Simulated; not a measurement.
# S2LiMo, revPBE: a self-consistent calculation at fixed positions

Program: an electronic-structure code (development build), plane waves with its own PAW datasets. The cell is a known structure type with other elements put in, at an estimated volume. It was generated, and needn't be a real material.

## Input

Lengths are in Å, energies in eV and positions fractional. Keys for the starting density, mixing and convergence are left out.

```yaml
crystal:
  lattice:
    - [3.429946, 0.0, 0.0]
    - [-1.714973, 2.970425, 0.0]
    - [0.0, 0.0, 6.22825]
  atoms:
    - { symbol: S, position: [0.3333, 0.6667, 0.235] }
    - { symbol: S, position: [0.6667, 0.3333, 0.765] }
    - { symbol: Li, position: [0.0, 0.0, 0.5] }
    - { symbol: Mo, position: [0.0, 0.0, 0.0] }
kpoints:
  mp_grid: { grid: [6, 6, 3], shift: [0.0, 0.0, 0.5] }
magnetization:
  spin_polarized: false
scf:
  occupations: { method: fermi_dirac }
  lower_state_search: "off"
hamiltonian:
  pseudopotentials: { kind: paw }
  xc: revpbe
basis:
  ecutwfc: 420
```

## Result

- Free energy: -6978.5118 eV per cell, -1744.6279 eV per atom (its zero depends on the PAW datasets)
- Energy extrapolated to zero smearing: -6978.4653 eV per cell
- Valence electrons: 29
- k-points at the start of the run: 34
- Spin: not polarised

Electrons near each atom are the smooth valence density's integral over a sphere (radii in Å: S 1.32, Li 1.40, Mo 1.40). The spheres may overlap, only waves up to 11 Å⁻¹ are summed, and the values aren't ionic charges.

| Atom | Electrons |
|---|---|
| S 1 | 5.55 |
| S 2 | 5.55 |
| Li 3 | 2.79 |
| Mo 4 | 12.70 |

Long-wave Fourier components of the smooth valence density, as the integral over the cell of the density times exp(-iG·r), in electrons:

| h k l | d, Å | Re | Im |
|---|---|---|---|
| 0 0 1 | 6.228 | 10.3 | 0.00 |
| 0 0 2 | 3.114 | 4.25 | 0.00 |
| 0 1 0 | 2.970 | 6.87 | 0.00 |
| 1 0 0 | 2.970 | 6.87 | 0.00 |
| 1 -1 0 | 2.970 | 6.87 | 0.00 |
| 0 1 1 | 2.681 | 8.50 | 0.00 |
| 0 1 -1 | 2.681 | 1.19 | 0.00 |
| 1 0 1 | 2.681 | 1.19 | 0.00 |
| 1 0 -1 | 2.681 | 8.50 | 0.00 |
| 1 -1 1 | 2.681 | 8.50 | 0.00 |
| 1 -1 -1 | 2.681 | 1.19 | 0.00 |
| 0 1 2 | 2.149 | 7.81 | 0.00 |
| 0 1 -2 | 2.149 | 7.18 | 0.00 |
| 1 0 2 | 2.149 | 7.18 | 0.00 |

This state isn't known to be the ground state.
